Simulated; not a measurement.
# Pb2V6, r2SCAN with spin-orbit coupling: a self-consistent calculation at fixed positions

Program: an electronic-structure code (development build), plane waves with its own PAW datasets. The cell matches entry 1523836 of the Crystallography Open Database, at 1.036 times its volume per atom.

## Input

Lengths are in Å, energies in eV and positions fractional. Keys for the starting density, mixing and convergence are left out.

```yaml
crystal:
  lattice:
    - [4.995408, 0.0, 0.0]
    - [0.0, 4.995408, 0.0]
    - [0.0, 0.0, 4.995408]
  atoms:
    - { symbol: Pb, position: [0.0, 0.0, 0.0] }
    - { symbol: Pb, position: [0.5, 0.5, 0.5] }
    - { symbol: V, position: [0.25, 0.0, 0.5] }
    - { symbol: V, position: [0.5, 0.75, 0.0] }
    - { symbol: V, position: [0.75, 0.0, 0.5] }
    - { symbol: V, position: [0.5, 0.25, 0.0] }
    - { symbol: V, position: [0.0, 0.5, 0.75] }
    - { symbol: V, position: [0.0, 0.5, 0.25] }
kpoints:
  mp_grid: { grid: [4, 4, 4], shift: [0.0, 0.0, 0.0] }
magnetization:
  noncollinear: true
  spin_orbit: true
scf:
  occupations: { method: fermi_dirac }
hamiltonian:
  pseudopotentials: { kind: paw_fr }
  xc: r2scan
basis:
  ecutwfc: 500
```

## Result

- Free energy: -41270.8853 eV per cell, -5158.8607 eV per atom (its zero depends on the PAW datasets)
- Energy extrapolated to zero smearing: -41270.7538 eV per cell
- Valence electrons: 106
- k-points at the start of the run: 10
- Spin: spinor wavefunctions, with every site's spin moment under 0.01 μB

Electrons near each atom are the smooth valence density's integral over a sphere (radii in Å: Pb 1.40, V 1.40). The spheres may overlap, only waves up to 11 Å⁻¹ are summed, and the values aren't ionic charges.

| Atom | Electrons |
|---|---|
| Pb 1 | 12.58 |
| Pb 2 | 12.58 |
| V 3 | 12.28 |
| V 4 | 12.28 |
| V 5 | 12.28 |
| V 6 | 12.28 |
| V 7 | 12.28 |
| V 8 | 12.28 |

Long-wave Fourier components of the smooth valence density, as its integral over the cell times exp(-iG·r), in electrons:

| h k l | d, Å | Re | Im |
|---|---|---|---|
| 0 1 1 | 3.532 | -1.14 | 0.00 |
| 0 1 -1 | 3.532 | -1.14 | 0.00 |
| 1 0 1 | 3.532 | -1.14 | 0.00 |
| 1 0 -1 | 3.532 | -1.14 | 0.00 |
| 1 1 0 | 3.532 | -1.14 | 0.00 |
| 1 -1 0 | 3.532 | -1.14 | 0.00 |
| 0 0 2 | 2.498 | 26.5 | 0.00 |
| 0 2 0 | 2.498 | 26.5 | 0.00 |
| 2 0 0 | 2.498 | 26.5 | 0.00 |
| 0 1 2 | 2.234 | 25.4 | 0.00 |
| 0 1 -2 | 2.234 | 25.4 | 0.00 |
| 0 2 1 | 2.234 | -25.4 | 0.00 |
| 0 2 -1 | 2.234 | -25.4 | 0.00 |
| 1 0 2 | 2.234 | -25.4 | 0.00 |

This state isn't known to be the ground state.
